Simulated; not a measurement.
# YbMn2Sb2, PBE +U: a self-consistent calculation at fixed positions

Program: an electronic-structure code (development build), plane waves with its own PAW datasets. The cell is strained, with displaced atoms. It was generated, and needn't be a real material.

## Input

Lengths are in Å, energies in eV and positions fractional. Keys for the starting density, mixing and convergence are left out.

```yaml
crystal:
  lattice:
    - [4.484889, -0.014531, 0.028905]
    - [-2.255029, 3.976923, 0.064784]
    - [0.047551, 0.150515, 7.525258]
  atoms:
    - { symbol: Yb, position: [0.984988, 0.98241, 0.027784], spin: 1.0 }
    - { symbol: Mn, position: [0.27845, 0.634183, 0.607885], spin: -4.5 }
    - { symbol: Mn, position: [0.706963, 0.404877, 0.38247], spin: 4.5 }
    - { symbol: Sb, position: [0.344168, 0.68586, 0.201064] }
    - { symbol: Sb, position: [0.67787, 0.394454, 0.725739] }
kpoints:
  mp_grid: { grid: [5, 5, 3], shift: [0.5, 0.0, 0.0] }
magnetization:
  spin_polarized: true
scf:
  occupations: { method: fermi_dirac, width: 0.0181 }
hamiltonian:
  pseudopotentials: { kind: paw }
  xc: pbe
  hubbard:
    projectors: all-electron-ortho-atomic
    sites: [{ species: Mn, l: d, u_eff: 6.77 }]
basis:
  ecutwfc: 420
```

## Result

- Free energy: -34558.7625 eV per cell, -6911.7525 eV per atom (its zero depends on the PAW datasets)
- Energy extrapolated to zero smearing: -34558.7625 eV per cell
- Valence electrons: 84
- k-points at the start of the run: 38
- Spin: collinear
- Total spin moment of the cell: about 0.0 μB

Electrons near each atom are the smooth valence density's integral over a sphere (radii in Å: Yb 1.40, Mn 1.40, Sb 1.40). The spheres may overlap, only waves up to 11 Å⁻¹ are summed, and the values aren't ionic charges. The spin moments are the program's own, from other spheres that don't overlap.

| Atom | Electrons | Spin moment, μB |
|---|---|---|
| Yb 1 | 22.11 | 0.02 |
| Mn 2 | 13.94 | -4.42 |
| Mn 3 | 13.89 | 4.48 |
| Sb 4 | 13.37 | -0.02 |
| Sb 5 | 13.40 | 0.01 |

Long-wave Fourier components of the smooth valence density, as its integral over the cell times exp(-iG·r), in electrons:

| h k l | d, Å | Re | Im |
|---|---|---|---|
| 0 0 1 | 7.520 | 2.85 | -4.01 |
| 0 1 0 | 3.967 | -11.7 | 7.60 |
| 1 -1 0 | 3.916 | -0.37 | -3.70 |
| 1 0 0 | 3.893 | 2.72 | 2.30 |
| 0 0 2 | 3.760 | 2.18 | -15.5 |
| 0 1 1 | 3.568 | 36.4 | -1.78 |
| 1 0 1 | 3.502 | 17.6 | -3.01 |
| 1 -1 -1 | 3.485 | 19.0 | 6.59 |
| 1 -1 1 | 3.461 | 29.1 | 2.84 |
| 0 1 -1 | 3.452 | 24.1 | 9.42 |
| 1 0 -1 | 3.414 | 22.3 | -0.28 |
| 0 1 2 | 2.785 | 37.6 | -1.92 |
| 1 0 2 | 2.747 | 1.37 | -3.74 |
| 1 -1 -2 | 2.724 | 0.31 | 2.06 |

This state isn't known to be the ground state.
